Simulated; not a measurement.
# Ga2Na2P4Rb4, r2SCAN: a self-consistent calculation at fixed positions

Program: an electronic-structure code (development build), plane waves with its own PAW datasets. The cell is a known structure type with other elements put in, at an estimated volume, with no exact symmetry. It was generated, and needn't be a real material.

## Input

Lengths are in Å, energies in eV and positions fractional. Keys for the starting density, mixing and convergence are left out.

```yaml
crystal:
  lattice:
    - [-0.06730852, -0.00593537, 6.76869344]
    - [6.92587058, -0.03287259, -0.0695372]
    - [3.46057455, 7.4956053, -3.42583287]
  atoms:
    - { symbol: Ga, position: [0.772646, 0.496763, 0.997115] }
    - { symbol: Ga, position: [0.28111, 0.517141, 0.023667] }
    - { symbol: Na, position: [0.243013, 0.964408, 0.962962] }
    - { symbol: Na, position: [0.718948, 0.972584, 0.997194] }
    - { symbol: P, position: [0.601147, 0.587404, 0.183181] }
    - { symbol: P, position: [0.435016, 0.403408, 0.806217] }
    - { symbol: P, position: [0.909306, 0.777291, 0.81969] }
    - { symbol: P, position: [0.054609, 0.19942, 0.196783] }
    - { symbol: Rb, position: [0.805876, 0.423921, 0.678587] }
    - { symbol: Rb, position: [0.15353, 0.579221, 0.336292] }
    - { symbol: Rb, position: [0.693421, 0.055863, 0.358266] }
    - { symbol: Rb, position: [0.319945, 0.960653, 0.649297] }
kpoints:
  mp_grid: { grid: [3, 3, 3], shift: [0.5, 0.0, 0.0] }
magnetization:
  spin_polarized: false
scf:
  occupations: { method: fermi_dirac }
  lower_state_search: "off"
hamiltonian:
  pseudopotentials: { kind: paw }
  xc: r2scan
basis:
  ecutwfc: 500
```

## Result

- Free energy: -26711.6610 eV per cell, -2225.9717 eV per atom (its zero depends on the PAW datasets)
- Energy extrapolated to zero smearing: -26711.6607 eV per cell
- Valence electrons: 100
- k-points at the start of the run: 14
- Spin: not polarised

Electrons near each atom are the smooth valence density's integral over a sphere (radii in Å: Ga 1.40, Na 1.40, P 1.39, Rb 1.40). The spheres may overlap, only waves up to 11 Å⁻¹ are summed, and the values aren't ionic charges.

| Atom | Electrons |
|---|---|
| Ga 1 | 12.07 |
| Ga 2 | 11.91 |
| Na 3 | 8.29 |
| Na 4 | 8.30 |
| P 5 | 4.51 |
| P 6 | 4.32 |
| P 7 | 4.45 |
| P 8 | 4.35 |
| Rb 9 | 7.50 |
| Rb 10 | 7.48 |
| Rb 11 | 7.49 |
| Rb 12 | 7.48 |

Long-wave Fourier components of the smooth valence density, as its integral over the cell times exp(-iG·r), in electrons:

| h k l | d, Å | Re | Im |
|---|---|---|---|
| 0 0 1 | 7.509 | 30.7 | 1.02 |
| 0 1 0 | 6.311 | -11.4 | 3.50 |
| 0 1 1 | 6.266 | -12.6 | 7.67 |
| 1 0 -1 | 6.175 | -1.13 | 3.45 |
| 1 0 0 | 6.166 | -0.54 | 2.67 |
| 1 -1 -1 | 4.889 | -11.0 | -0.23 |
| 1 1 0 | 4.792 | 1.89 | -0.99 |
| 1 -1 0 | 4.107 | -8.63 | -1.80 |
| 1 -1 -2 | 4.087 | 1.27 | 4.54 |
| 0 1 -1 | 4.075 | -8.66 | 1.58 |
| 1 1 -1 | 4.054 | -9.12 | -1.05 |
| 0 1 2 | 4.038 | -4.43 | 10.3 |
| 1 0 -2 | 4.028 | -1.44 | -2.70 |
| 1 1 1 | 4.025 | 13.4 | -1.59 |

This state isn't known to be the ground state.
